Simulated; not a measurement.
# Ga4Te4, RPBE: a self-consistent calculation at fixed positions

Program: an electronic-structure code (development build), plane waves with its own PAW datasets. The cell is a known structure type with other elements put in, then strained and with its atoms displaced. It was generated, and needn't be a real material.

## Input

Lengths are in Å, energies in eV and positions fractional. Keys for the starting density, mixing and convergence are left out.

```yaml
crystal:
  lattice:
    - [4.003456, -0.132623, 0.02158]
    - [-2.116583, 3.572343, -0.014575]
    - [0.091614, -0.018556, 17.422379]
  atoms:
    - { symbol: Ga, position: [0.422129, 0.64765, 0.90535] }
    - { symbol: Ga, position: [0.697592, 0.357864, 0.394735] }
    - { symbol: Ga, position: [0.219455, 0.655824, 0.598156] }
    - { symbol: Ga, position: [0.674091, 0.332425, 0.109391] }
    - { symbol: Te, position: [0.362111, 0.66169, 0.18501] }
    - { symbol: Te, position: [0.678523, 0.26248, 0.677866] }
    - { symbol: Te, position: [0.381461, 0.6461, 0.322422] }
    - { symbol: Te, position: [0.616028, 0.309514, 0.815278] }
kpoints:
  mp_grid: { grid: [5, 5, 1], shift: [0.5, 0.5, 0.5] }
magnetization:
  spin_polarized: false
scf:
  occupations: { method: fermi_dirac }
  lower_state_search: "off"
hamiltonian:
  pseudopotentials: { kind: paw }
  xc: rpbe
basis:
  ecutwfc: 420
```

## Result

- Free energy: -43104.9334 eV per cell, -5388.1167 eV per atom (its zero depends on the PAW datasets)
- Energy extrapolated to zero smearing: -43104.9289 eV per cell
- Valence electrons: 116
- k-points at the start of the run: 13
- Spin: not polarised

Electrons near each atom are the smooth valence density's integral over a sphere (radii in Å: Ga 1.40, Te 1.40). The spheres may overlap, only waves up to 11 Å⁻¹ are summed, and the values aren't ionic charges.

| Atom | Electrons |
|---|---|
| Ga 1 | 11.82 |
| Ga 2 | 11.98 |
| Ga 3 | 12.06 |
| Ga 4 | 11.92 |
| Te 5 | 14.44 |
| Te 6 | 14.47 |
| Te 7 | 14.47 |
| Te 8 | 14.39 |

Long-wave Fourier components of the smooth valence density, as the integral over the cell of the density times exp(-iG·r), in electrons:

| h k l | d, Å | Re | Im |
|---|---|---|---|
| 0 0 1 | 17.422 | -1.33 | -1.39 |
| 0 0 2 | 8.711 | -24.3 | -0.26 |
| 0 0 3 | 5.807 | 0.84 | 1.57 |
| 0 0 4 | 4.355 | -42.6 | 1.66 |
| 1 -1 0 | 3.574 | -35.6 | 2.44 |
| 1 -1 1 | 3.508 | 25.0 | -2.71 |
| 0 1 0 | 3.500 | -39.1 | -3.26 |
| 1 -1 -1 | 3.494 | -4.47 | 8.28 |
| 0 0 5 | 3.484 | 3.08 | 6.54 |
| 0 1 -1 | 3.433 | -14.8 | -7.04 |
| 0 1 1 | 3.431 | 15.0 | 6.77 |
| 1 0 0 | 3.377 | -40.7 | 5.02 |
| 1 0 1 | 3.320 | -18.7 | 4.87 |
| 1 -1 2 | 3.318 | 2.60 | 13.6 |

This state isn't known to be the ground state.
